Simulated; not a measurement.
# Mg8Br15, a composed functional: a self-consistent calculation at fixed positions

Program: an electronic-structure code (development build), plane waves with its own PAW datasets. The cell is a crystal's, with a point defect. It was generated, and needn't be a real material.

## Input

Lengths are in Å, energies in eV and positions fractional. Keys for the starting density, mixing and convergence are left out.

```yaml
crystal:
  lattice:
    - [5.964023, 3.20556, -0.048846]
    - [-3.782929, 6.076685, -0.000842]
    - [-0.079565, -0.047534, 12.354854]
  atoms:
    - { symbol: Mg, position: [0.985552, 0.983426, 0.99704] }
    - { symbol: Mg, position: [0.047056, 0.98011, 0.527848] }
    - { symbol: Mg, position: [0.997433, 0.48996, 0.007672] }
    - { symbol: Mg, position: [0.032961, 0.493718, 0.496047] }
    - { symbol: Mg, position: [0.559124, 0.301704, 0.979674] }
    - { symbol: Mg, position: [0.5032, 0.226535, 0.484636] }
    - { symbol: Mg, position: [0.500379, 0.779027, 0.975786] }
    - { symbol: Mg, position: [0.507552, 0.720295, 0.4955] }
    - { symbol: Br, position: [0.195382, 0.227365, 0.150951] }
    - { symbol: Br, position: [0.183676, 0.232385, 0.628408] }
    - { symbol: Br, position: [0.15784, 0.696191, 0.135013] }
    - { symbol: Br, position: [0.103046, 0.746906, 0.637288] }
    - { symbol: Br, position: [0.69196, 0.975853, 0.138439] }
    - { symbol: Br, position: [0.687354, 0.032558, 0.625552] }
    - { symbol: Br, position: [0.668484, 0.495684, 0.141664] }
    - { symbol: Br, position: [0.637973, 0.505662, 0.645735] }
    - { symbol: Br, position: [0.384316, 0.994483, 0.406117] }
    - { symbol: Br, position: [0.381762, 0.478654, 0.377205] }
    - { symbol: Br, position: [0.355294, 0.432155, 0.868728] }
    - { symbol: Br, position: [0.819264, 0.26793, 0.358515] }
    - { symbol: Br, position: [0.803609, 0.224601, 0.863462] }
    - { symbol: Br, position: [0.795021, 0.74437, 0.383864] }
    - { symbol: Br, position: [0.830946, 0.773117, 0.870725] }
kpoints:
  mp_grid: { grid: [3, 3, 2], shift: [0.0, 0.0, 0.0] }
magnetization:
  spin_polarized: false
scf:
  occupations: { method: methfessel_paxton, width: 0.0168 }
  lower_state_search: "off"
hamiltonian:
  pseudopotentials: { kind: paw }
  xc: { exchange: { rpw86: 0.39, pbe: 0.61 }, correlation: pbe }
basis:
  ecutwfc: 420
```

## Result

- Free energy: -57395.0826 eV per cell, -2495.4384 eV per atom (its zero depends on the PAW datasets)
- Energy extrapolated to zero smearing: -57395.0825 eV per cell
- Valence electrons: 185
- k-points at the start of the run: 10
- Spin: not polarised

Electrons near each atom are the smooth valence density's integral over a sphere (radii in Å: Mg 1.40, Br 1.40). The spheres may overlap, only waves up to 11 Å⁻¹ are summed, and the values aren't ionic charges.

| Atom | Electrons |
|---|---|
| Mg 1 | 8.92 |
| Mg 2 | 9.29 |
| Mg 3 | 8.86 |
| Mg 4 | 8.81 |
| Mg 5 | 9.39 |
| Mg 6 | 9.59 |
| Mg 7 | 8.74 |
| Mg 8 | 9.24 |
| Br 9 | 6.04 |
| Br 10 | 6.19 |
| Br 11 | 6.12 |
| Br 12 | 6.24 |
| Br 13 | 6.09 |
| Br 14 | 6.16 |
| Br 15 | 6.11 |
| Br 16 | 6.12 |
| Br 17 | 6.38 |
| Br 18 | 6.22 |
| Br 19 | 6.19 |
| Br 20 | 6.11 |
| Br 21 | 6.17 |
| Br 22 | 6.17 |
| Br 23 | 6.17 |

Long-wave Fourier components of the smooth valence density, as its integral over the cell times exp(-iG·r), in electrons:

| h k l | d, Å | Re | Im |
|---|---|---|---|
| 0 0 1 | 12.354 | -6.91 | -1.46 |
| 0 1 0 | 7.144 | -6.87 | -2.21 |
| 1 0 0 | 6.757 | -2.32 | 10.9 |
| 0 1 -1 | 6.186 | -4.86 | -1.79 |
| 0 1 1 | 6.182 | -4.61 | 1.58 |
| 0 0 2 | 6.177 | 62.0 | -2.10 |
| 1 0 -1 | 5.965 | 7.54 | 6.61 |
| 1 0 1 | 5.891 | 2.99 | 12.9 |
| 1 -1 0 | 5.072 | 7.09 | -0.49 |
| 1 1 0 | 4.760 | 4.33 | 9.29 |
| 1 -1 -1 | 4.710 | -0.01 | -0.24 |
| 1 -1 1 | 4.675 | 0.54 | 10.4 |
| 0 1 -2 | 4.675 | -1.61 | 9.48 |
| 0 1 2 | 4.670 | 4.50 | -2.04 |

This state isn't known to be the ground state.
